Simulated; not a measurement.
# Pt5Ce, r2SCAN: a self-consistent calculation at fixed positions

Program: an electronic-structure code (development build), plane waves with its own PAW datasets. The cell matches entry 1523961 of the Crystallography Open Database, at 1.023 times its volume per atom.

## Input

Lengths are in Å, energies in eV and positions fractional. Keys for the starting density, mixing and convergence are left out.

```yaml
crystal:
  lattice:
    - [5.405964, 0.0, 0.0]
    - [-2.702982, 4.681706, 0.0]
    - [0.0, 0.0, 4.412436]
  atoms:
    - { symbol: Pt, position: [0.5, 0.0, 0.5] }
    - { symbol: Pt, position: [0.5, 0.5, 0.5] }
    - { symbol: Pt, position: [0.0, 0.5, 0.5] }
    - { symbol: Ce, position: [0.0, 0.0, 0.0] }
    - { symbol: Pt, position: [0.3333, 0.6667, 0.0] }
    - { symbol: Pt, position: [0.6666, 0.3333, 0.0] }
kpoints:
  mp_grid: { grid: [4, 4, 4], shift: [0.0, 0.0, 0.5] }
magnetization:
  spin_polarized: false
scf:
  occupations: { method: fermi_dirac }
  lower_state_search: standard
hamiltonian:
  pseudopotentials: { kind: paw }
  xc: r2scan
basis:
  ecutwfc: 500
```

## Result

- Free energy: -69278.3716 eV per cell, -11546.3953 eV per atom (its zero depends on the PAW datasets)
- Energy extrapolated to zero smearing: -69278.2275 eV per cell
- Valence electrons: 102
- k-points at the start of the run: 14
- Spin: not polarised

Electrons near each atom are the smooth valence density's integral over a sphere (radii in Å: Pt 1.40, Ce 1.40). The spheres may overlap, only waves up to 11 Å⁻¹ are summed, and the values aren't ionic charges.

| Atom | Electrons |
|---|---|
| Pt 1 | 17.13 |
| Pt 2 | 17.13 |
| Pt 3 | 17.13 |
| Ce 4 | 9.18 |
| Pt 5 | 17.12 |
| Pt 6 | 17.12 |

Long-wave Fourier components of the smooth valence density, as its integral over the cell times exp(-iG·r), in electrons:

| h k l | d, Å | Re | Im |
|---|---|---|---|
| 0 1 0 | 4.682 | -21.3 | 0.00 |
| 1 0 0 | 4.682 | -21.3 | 0.00 |
| 1 -1 0 | 4.682 | -21.3 | 0.00 |
| 0 0 1 | 4.412 | -6.69 | 0.00 |
| 0 1 1 | 3.211 | 5.00 | 0.00 |
| 0 1 -1 | 3.211 | 5.00 | 0.00 |
| 1 0 1 | 3.211 | 4.99 | 0.00 |
| 1 0 -1 | 3.211 | 4.99 | 0.00 |
| 1 -1 1 | 3.211 | 4.99 | 0.00 |
| 1 -1 -1 | 3.211 | 4.99 | 0.00 |
| 1 1 0 | 2.703 | 13.2 | 0.01 |
| 1 -2 0 | 2.703 | 13.2 | 0.01 |
| 2 -1 0 | 2.703 | 13.2 | 0.01 |
| 0 2 0 | 2.341 | 18.8 | 0.00 |

This state isn't known to be the ground state.
